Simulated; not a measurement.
# Al16N15, r2SCAN: a self-consistent calculation at fixed positions

Program: an electronic-structure code (development build), plane waves with its own PAW datasets. The cell is a crystal's, with a point defect. It was generated, and needn't be a real material.

## Input

Lengths are in Å, energies in eV and positions fractional. Keys for the starting density, mixing and convergence are left out.

```yaml
crystal:
  lattice:
    - [6.19216653, 0.0, 0.0]
    - [-3.09608326, 5.36257352, 0.0]
    - [0.0, 0.0, 10.00034894]
  atoms:
    - { symbol: Al, position: [0.166666667, 0.833333333, 0.0] }
    - { symbol: Al, position: [0.166666667, 0.833333333, 0.5] }
    - { symbol: Al, position: [0.166666667, 0.333333333, 0.0] }
    - { symbol: Al, position: [0.166666667, 0.333333333, 0.5] }
    - { symbol: Al, position: [0.666666667, 0.833333333, 0.0] }
    - { symbol: Al, position: [0.666666667, 0.833333333, 0.5] }
    - { symbol: Al, position: [0.666666667, 0.333333333, 0.0] }
    - { symbol: Al, position: [0.666666667, 0.333333333, 0.5] }
    - { symbol: Al, position: [0.333333333, 0.666666667, 0.25] }
    - { symbol: Al, position: [0.333333333, 0.666666667, 0.75] }
    - { symbol: Al, position: [0.333333333, 0.166666667, 0.25] }
    - { symbol: Al, position: [0.333333333, 0.166666667, 0.75] }
    - { symbol: Al, position: [0.833333333, 0.666666667, 0.25] }
    - { symbol: Al, position: [0.833333333, 0.666666667, 0.75] }
    - { symbol: Al, position: [0.833333333, 0.166666667, 0.25] }
    - { symbol: Al, position: [0.833333333, 0.166666667, 0.75] }
    - { symbol: "N", position: [0.166666667, 0.833333333, 0.1895] }
    - { symbol: "N", position: [0.166666667, 0.833333333, 0.6895] }
    - { symbol: "N", position: [0.166666667, 0.333333333, 0.1895] }
    - { symbol: "N", position: [0.166666667, 0.333333333, 0.6895] }
    - { symbol: "N", position: [0.666666667, 0.833333333, 0.1895] }
    - { symbol: "N", position: [0.666666667, 0.833333333, 0.6895] }
    - { symbol: "N", position: [0.666666667, 0.333333333, 0.1895] }
    - { symbol: "N", position: [0.666666667, 0.333333333, 0.6895] }
    - { symbol: "N", position: [0.333333333, 0.666666667, 0.4395] }
    - { symbol: "N", position: [0.333333333, 0.666666667, 0.9395] }
    - { symbol: "N", position: [0.333333333, 0.166666667, 0.4395] }
    - { symbol: "N", position: [0.333333333, 0.166666667, 0.9395] }
    - { symbol: "N", position: [0.833333333, 0.666666667, 0.4395] }
    - { symbol: "N", position: [0.833333333, 0.666666667, 0.9395] }
    - { symbol: "N", position: [0.833333333, 0.166666667, 0.4395] }
kpoints:
  mp_grid: { grid: [4, 4, 2], shift: [0.0, 0.0, 0.0] }
magnetization:
  spin_polarized: true
  initial_magnetization: 1.0
scf:
  occupations: { method: fermi_dirac, width: 0.0176 }
hamiltonian:
  pseudopotentials: { kind: paw }
  xc: r2scan
basis:
  ecutwfc: 500
```

## Result

- Free energy: -14464.4183 eV per cell, -466.5941 eV per atom (its zero depends on the PAW datasets)
- Energy extrapolated to zero smearing: -14464.4164 eV per cell
- Valence electrons: 123
- k-points at the start of the run: 8
- Spin: collinear
- Total spin moment of the cell: about -0.6 μB

Electrons near each atom are the smooth valence density's integral over a sphere (radii in Å: Al 1.40, N 1.02). The spheres may overlap, only waves up to 11 Å⁻¹ are summed, and the values aren't ionic charges. The spin moments are the program's own, from other spheres that don't overlap.

| Atom | Electrons | Spin moment, μB |
|---|---|---|
| Al 1 | 3.45 | 0.00 |
| Al 2 | 3.46 | 0.00 |
| Al 3 | 3.05 | -0.01 |
| Al 4 | 3.46 | 0.00 |
| Al 5 | 3.05 | -0.01 |
| Al 6 | 3.46 | 0.00 |
| Al 7 | 3.05 | -0.01 |
| Al 8 | 3.46 | 0.00 |
| Al 9 | 3.46 | 0.00 |
| Al 10 | 3.46 | 0.00 |
| Al 11 | 3.46 | 0.00 |
| Al 12 | 3.46 | 0.00 |
| Al 13 | 3.46 | 0.00 |
| Al 14 | 3.46 | 0.00 |
| Al 15 | 3.46 | 0.00 |
| Al 16 | 3.05 | -0.01 |
| N 17 | 5.22 | 0.00 |
| N 18 | 5.22 | 0.00 |
| N 19 | 5.21 | -0.01 |
| N 20 | 5.22 | -0.01 |
| N 21 | 5.21 | -0.01 |
| N 22 | 5.22 | -0.01 |
| N 23 | 5.21 | -0.01 |
| N 24 | 5.22 | -0.01 |
| N 25 | 5.22 | 0.00 |
| N 26 | 5.21 | -0.01 |
| N 27 | 5.22 | 0.00 |
| N 28 | 5.21 | -0.01 |
| N 29 | 5.22 | 0.00 |
| N 30 | 5.21 | -0.01 |
| N 31 | 5.22 | 0.00 |

Long-wave Fourier components of the smooth valence density, as its integral over the cell times exp(-iG·r), in electrons:

| h k l | d, Å | Re | Im |
|---|---|---|---|
| 0 0 1 | 10.000 | -4.48 | -1.80 |
| 0 1 0 | 5.363 | -2.22 | 3.88 |
| 1 0 0 | 5.363 | -2.22 | -3.88 |
| 1 -1 0 | 5.363 | 2.22 | -3.88 |
| 0 0 2 | 5.000 | -3.16 | -3.01 |
| 0 1 1 | 4.726 | -3.38 | 2.67 |
| 0 1 -1 | 4.726 | -0.59 | 4.27 |
| 1 0 1 | 4.726 | -0.59 | -4.27 |
| 1 0 -1 | 4.726 | -3.38 | -2.67 |
| 1 -1 1 | 4.726 | 3.38 | -2.67 |
| 1 -1 -1 | 4.726 | 0.59 | -4.27 |
| 0 1 2 | 3.657 | -3.74 | 1.08 |
| 0 1 -2 | 3.657 | 0.93 | 3.81 |
| 1 0 2 | 3.657 | 0.93 | -3.81 |

This state isn't known to be the ground state.
